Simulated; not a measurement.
# Co4C4O12, PBE +U: a self-consistent calculation at fixed positions

Program: an electronic-structure code (development build), plane waves with its own PAW datasets. The cell matches entry 1548825 of the Crystallography Open Database, at 1.028 times its volume per atom.

## Input

Lengths are in Å, energies in eV and positions fractional. Keys for the starting density, mixing and convergence are left out.

```yaml
crystal:
  lattice:
    - [2.35216025, -1.35801456, 10.06632557]
    - [-2.35216025, 1.35802465, 5.03316279]
    - [2.35216025, 4.07406387, 0.0]
  atoms:
    - { symbol: Co, position: [0.0, 0.0, 0.0], spin: 3.0 }
    - { symbol: Co, position: [0.5, 0.0, 0.5], spin: 3.0 }
    - { symbol: Co, position: [0.0, 0.5, 0.5], spin: -3.0 }
    - { symbol: Co, position: [0.5, 0.5, 0.0], spin: -3.0 }
    - { symbol: C, position: [0.25, 0.25, 0.0] }
    - { symbol: C, position: [0.75, 0.25, 0.5] }
    - { symbol: C, position: [0.25, 0.75, 0.5] }
    - { symbol: C, position: [0.75, 0.75, 0.0] }
    - { symbol: O, position: [0.3883, 0.9734, 0.1383] }
    - { symbol: O, position: [0.8883, 0.9734, 0.6383] }
    - { symbol: O, position: [0.1117, 0.5266, 0.1383] }
    - { symbol: O, position: [0.6117, 0.5266, 0.6383] }
    - { symbol: O, position: [0.25, 0.25, 0.7234] }
    - { symbol: O, position: [0.75, 0.25, 0.2234] }
    - { symbol: O, position: [0.1117, 0.0266, 0.3617] }
    - { symbol: O, position: [0.6117, 0.0266, 0.8617] }
    - { symbol: O, position: [0.3883, 0.4734, 0.3617] }
    - { symbol: O, position: [0.8883, 0.4734, 0.8617] }
    - { symbol: O, position: [0.25, 0.75, 0.7766] }
    - { symbol: O, position: [0.75, 0.75, 0.2766] }
kpoints:
  mp_grid: { grid: [3, 5, 4], shift: [0.0, 0.0, 0.5] }
magnetization:
  spin_polarized: true
scf:
  occupations: { method: methfessel_paxton, width: 0.042 }
hamiltonian:
  pseudopotentials: { kind: paw }
  xc: pbe
  hubbard:
    projectors: all-electron-ortho-atomic
    sites: [{ species: Co, l: d, u_eff: 3.22 }]
basis:
  ecutwfc: 420
```

## Result

- Free energy: -28307.6197 eV per cell, -1415.3810 eV per atom (its zero depends on the PAW datasets)
- Energy extrapolated to zero smearing: -28307.6197 eV per cell
- Valence electrons: 156
- k-points at the start of the run: 30
- Spin: collinear
- Total spin moment of the cell: about 0.0 μB

Electrons near each atom are the smooth valence density's integral over a sphere (radii in Å: Co 1.39, C 1.06, O 0.95). The spheres may overlap, only waves up to 11 Å⁻¹ are summed, and the values aren't ionic charges. The spin moments are the program's own, from other spheres that don't overlap.

| Atom | Electrons | Spin moment, μB |
|---|---|---|
| Co 1 | 16.28 | 2.60 |
| Co 2 | 16.28 | 2.60 |
| Co 3 | 16.28 | -2.60 |
| Co 4 | 16.28 | -2.60 |
| C 5 | 5.78 | 0.00 |
| C 6 | 5.78 | 0.00 |
| C 7 | 5.78 | 0.00 |
| C 8 | 5.78 | 0.00 |
| O 9 | 5.96 | 0.00 |
| O 10 | 5.96 | 0.00 |
| O 11 | 5.96 | 0.00 |
| O 12 | 5.96 | 0.00 |
| O 13 | 5.96 | 0.00 |
| O 14 | 5.96 | 0.00 |
| O 15 | 5.96 | 0.00 |
| O 16 | 5.96 | 0.00 |
| O 17 | 5.96 | 0.00 |
| O 18 | 5.96 | 0.00 |
| O 19 | 5.96 | 0.00 |
| O 20 | 5.96 | 0.00 |

Long-wave Fourier components of the smooth valence density, as its integral over the cell times exp(-iG·r), in electrons:

| h k l | d, Å | Re | Im |
|---|---|---|---|
| 1 1 1 | 3.585 | 31.0 | 0.00 |
| 1 1 -1 | 3.585 | 31.0 | 0.00 |
| 2 0 0 | 3.585 | 31.0 | 0.00 |
| 2 2 0 | 2.769 | 66.2 | 0.00 |
| 3 1 1 | 2.769 | 66.2 | 0.00 |
| 3 1 -1 | 2.769 | 66.2 | 0.00 |
| 4 2 0 | 2.517 | -8.15 | 0.00 |
| 0 0 2 | 2.352 | 30.0 | 0.00 |
| 1 -1 -1 | 2.352 | 30.0 | 0.00 |
| 1 -1 1 | 2.352 | 30.0 | 0.00 |
| 2 1 2 | 2.131 | 30.2 | 0.00 |
| 1 2 1 | 2.131 | -30.2 | 0.00 |
| 2 1 -2 | 2.131 | -30.2 | 0.00 |
| 3 0 -1 | 2.131 | 30.2 | 0.00 |

This state isn't known to be the ground state.
